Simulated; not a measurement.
# YAs, PBE: a self-consistent calculation at fixed positions

Program: an electronic-structure code (development build), plane waves with its own PAW datasets. The cell is strained, with displaced atoms. It was generated, and needn't be a real material.

## Input

Lengths are in Å, energies in eV and positions fractional. Keys for the starting density, mixing and convergence are left out.

```yaml
crystal:
  lattice:
    - [-0.011493, 2.798551, 2.894043]
    - [2.790183, 0.039308, 2.843242]
    - [2.785655, 2.743222, 0.043836]
  atoms:
    - { symbol: "Y", position: [0.914167, 0.023955, 0.997163] }
    - { symbol: As, position: [0.507354, 0.530154, 0.517359] }
kpoints:
  mp_grid: { grid: [6, 6, 6], shift: [0.0, 0.5, 0.5] }
magnetization:
  spin_polarized: false
scf:
  occupations: { method: gaussian, width: 0.2125 }
  lower_state_search: "off"
hamiltonian:
  pseudopotentials: { kind: paw }
  xc: pbe
basis:
  ecutwfc: 420
```

## Result

- Free energy: -8706.9686 eV per cell, -4353.4843 eV per atom (its zero depends on the PAW datasets)
- Energy extrapolated to zero smearing: -8706.9685 eV per cell
- Valence electrons: 26
- k-points at the start of the run: 108
- Spin: not polarised

Electrons near each atom are the smooth valence density's integral over a sphere (radii in Å: Y 1.40, As 1.40). The spheres may overlap, only waves up to 11 Å⁻¹ are summed, and the values aren't ionic charges.

| Atom | Electrons |
|---|---|
| Y 1 | 9.13 |
| As 2 | 14.48 |

Long-wave Fourier components of the smooth valence density, as its integral over the cell times exp(-iG·r), in electrons:

| h k l | d, Å | Re | Im |
|---|---|---|---|
| 1 0 0 | 3.274 | -5.76 | 3.50 |
| 1 1 1 | 3.256 | -4.78 | 5.94 |
| 0 1 0 | 3.196 | -4.80 | 1.14 |
| 0 0 1 | 3.189 | -4.86 | 1.25 |
| 1 1 0 | 2.845 | 14.1 | -0.44 |
| 0 1 1 | 2.794 | 14.0 | -3.49 |
| 1 0 1 | 2.750 | 13.4 | 0.96 |
| 2 1 1 | 2.012 | 8.31 | -0.41 |
| 1 0 -1 | 1.996 | 9.54 | 1.85 |
| 1 2 1 | 1.991 | 8.83 | -2.90 |
| 1 -1 0 | 1.965 | 9.01 | 2.71 |
| 1 1 2 | 1.954 | 8.69 | -1.95 |
| 0 1 -1 | 1.945 | 9.47 | -0.97 |
| 2 1 0 | 1.726 | -4.54 | 3.32 |

This state isn't known to be the ground state.
